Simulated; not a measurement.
# NiSnF6, a composed functional: a self-consistent calculation at fixed positions

Program: an electronic-structure code (development build), plane waves with its own PAW datasets. The cell is a slab in vacuum. It was generated, and needn't be a real material.

## Input

Lengths are in Å, energies in eV and positions fractional. Keys for the starting density, mixing and convergence are left out.

```yaml
crystal:
  lattice:
    - [7.484171, 0.0, 0.0]
    - [-0.047789, -5.099679, 0.0]
    - [0.0, 0.0, 19.38917763]
  atoms:
    - { symbol: Ni, position: [0.391312, 0.135568, 0.4602502] }
    - { symbol: Sn, position: [0.920314, 0.072649, 0.45704415] }
    - { symbol: F, position: [0.813568, 0.934135, 0.55449824] }
    - { symbol: F, position: [0.04124, 0.367575, 0.50077599] }
    - { symbol: F, position: [0.12981, 0.849277, 0.4497133] }
    - { symbol: F, position: [0.529177, 0.668427, 0.49611544] }
    - { symbol: F, position: [0.315807, 0.25613, 0.56161111] }
    - { symbol: F, position: [0.738179, 0.301501, 0.43838889] }
kpoints:
  mp_grid: { grid: [3, 4, 1], shift: [0.5, 0.5, 0.0] }
magnetization:
  spin_polarized: false
scf:
  occupations: { method: fermi_dirac }
  lower_state_search: "off"
hamiltonian:
  pseudopotentials: { kind: paw }
  xc: { exchange: { rpbe: 0.68, rpw86: 0.32 }, correlation: pbesol }
efield:
  axis: 3
  dipole_correction: true
basis:
  ecutwfc: 420
```

## Result

- Free energy: -16784.5692 eV per cell, -2098.0711 eV per atom (its zero depends on the PAW datasets)
- Energy extrapolated to zero smearing: -16784.3384 eV per cell
- Valence electrons: 74
- k-points at the start of the run: 6
- Spin: not polarised

Electrons near each atom are the smooth valence density's integral over a sphere (radii in Å: Ni 1.38, Sn 1.40, F 0.96). The spheres may overlap, only waves up to 11 Å⁻¹ are summed, and the values aren't ionic charges.

| Atom | Electrons |
|---|---|
| Ni 1 | 16.60 |
| Sn 2 | 12.65 |
| F 3 | 6.54 |
| F 4 | 6.66 |
| F 5 | 6.65 |
| F 6 | 6.45 |
| F 7 | 6.45 |
| F 8 | 6.71 |

Long-wave Fourier components of the smooth valence density, as the integral over the cell of the density times exp(-iG·r), in electrons:

| h k l | d, Å | Re | Im |
|---|---|---|---|
| 0 0 1 | 19.389 | -70.5 | -7.70 |
| 0 0 2 | 9.695 | 60.8 | 14.5 |
| 1 0 0 | 7.484 | 1.51 | -3.37 |
| 1 0 1 | 6.982 | -1.10 | 2.65 |
| 1 0 -1 | 6.982 | -1.54 | 4.21 |
| 0 0 3 | 6.463 | -46.4 | -19.7 |
| 1 0 2 | 5.924 | 0.70 | -2.28 |
| 1 0 -2 | 5.924 | 0.91 | -4.83 |
| 0 1 0 | 5.100 | 19.8 | -20.4 |
| 0 1 1 | 4.932 | -21.7 | 15.7 |
| 0 1 -1 | 4.932 | -15.5 | 22.7 |
| 1 0 3 | 4.891 | -0.67 | 2.36 |
| 1 0 -3 | 4.891 | 0.48 | 4.95 |
| 0 0 4 | 4.847 | 29.9 | 22.9 |

This state isn't known to be the ground state. Spin polarisation was switched off, and a magnetic state may lie much lower.
